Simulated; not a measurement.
# PbNiF5, PBE with spin-orbit coupling: a self-consistent calculation at fixed positions

Program: an electronic-structure code (development build), plane waves with its own PAW datasets. The cell is a crystal's, with a point defect. It was generated, and needn't be a real material.

## Input

Lengths are in Å, energies in eV and positions fractional. Keys for the starting density, mixing and convergence are left out.

```yaml
crystal:
  lattice:
    - [2.549511, 4.501453, 0.042]
    - [-2.579238, 4.518617, 0.009892]
    - [0.038668, -2.979851, 4.521357]
  atoms:
    - { symbol: Pb, position: [0.49514, 0.479709, 0.503725] }
    - { symbol: Ni, position: [0.982199, 0.030203, 0.015133], spin: 2, spin_axis: [0.4928, 0.8701, 0.00812] }
    - { symbol: F, position: [0.194438, 0.64808, 0.757134] }
    - { symbol: F, position: [0.602607, 0.906011, 0.76195] }
    - { symbol: F, position: [0.781517, 0.354431, 0.246402] }
    - { symbol: F, position: [0.102411, 0.750338, 0.25728] }
    - { symbol: F, position: [0.385208, 0.132581, 0.271118] }
kpoints:
  mp_grid: { grid: [4, 4, 4], shift: [0.5, 0.5, 0.5] }
magnetization:
  noncollinear: true
  spin_orbit: true
scf:
  occupations: { method: gaussian, width: 0.2258 }
hamiltonian:
  pseudopotentials: { kind: paw_fr }
  xc: pbe
basis:
  ecutwfc: 420
```

## Result

- Free energy: -21823.2591 eV per cell, -3117.6084 eV per atom (its zero depends on the PAW datasets)
- Energy extrapolated to zero smearing: -21823.2328 eV per cell
- Valence electrons: 67
- k-points at the start of the run: 64
- Spin: spinor wavefunctions
- Total spin moment of the cell: about (1.1, 0.6, -0.4) μB

Electrons near each atom are the smooth valence density's integral over a sphere (radii in Å: Pb 1.40, Ni 1.38, F 0.96). The spheres may overlap, only waves up to 11 Å⁻¹ are summed, and the values aren't ionic charges. The spin moments are the program's own, under a smooth weight round each atom that overlaps its neighbours', so an atom can show some of a neighbour's spin and they needn't add up to the total.

| Atom | Electrons | Spin moment (x, y, z), μB |
|---|---|---|
| Pb 1 | 12.46 | -0.06, -0.03, 0.02 |
| Ni 2 | 18.07 | 1.15, 0.63, -0.42 |
| F 3 | 6.72 | 0.04, 0.02, -0.02 |
| F 4 | 6.67 | 0.03, 0.01, -0.01 |
| F 5 | 6.80 | 0.13, 0.07, -0.04 |
| F 6 | 6.71 | 0.07, 0.04, -0.02 |
| F 7 | 6.81 | 0.01, 0.01, 0.00 |

Long-wave Fourier components of the smooth valence density, as its integral over the cell times exp(-iG·r), in electrons:

| h k l | d, Å | Re | Im |
|---|---|---|---|
| 0 0 1 | 4.538 | 5.07 | -7.45 |
| 1 1 -1 | 4.266 | 10.6 | 2.89 |
| 1 0 0 | 4.247 | 4.06 | -2.41 |
| 0 1 0 | 4.241 | 7.13 | 1.16 |
| 1 1 0 | 3.780 | 22.3 | 6.58 |
| 0 1 -1 | 3.746 | 34.2 | -0.35 |
| 1 0 -1 | 3.694 | 22.7 | 8.56 |
| 1 0 1 | 2.724 | 20.0 | -2.80 |
| 1 1 -2 | 2.701 | 21.0 | -0.80 |
| 0 1 1 | 2.701 | 8.82 | -1.46 |
| 1 2 -1 | 2.601 | 8.76 | -3.72 |
| 2 1 -1 | 2.586 | 7.40 | 6.75 |
| 1 -1 0 | 2.564 | 4.20 | -2.03 |
| 1 1 1 | 2.343 | 2.96 | -6.16 |

This state isn't known to be the ground state.
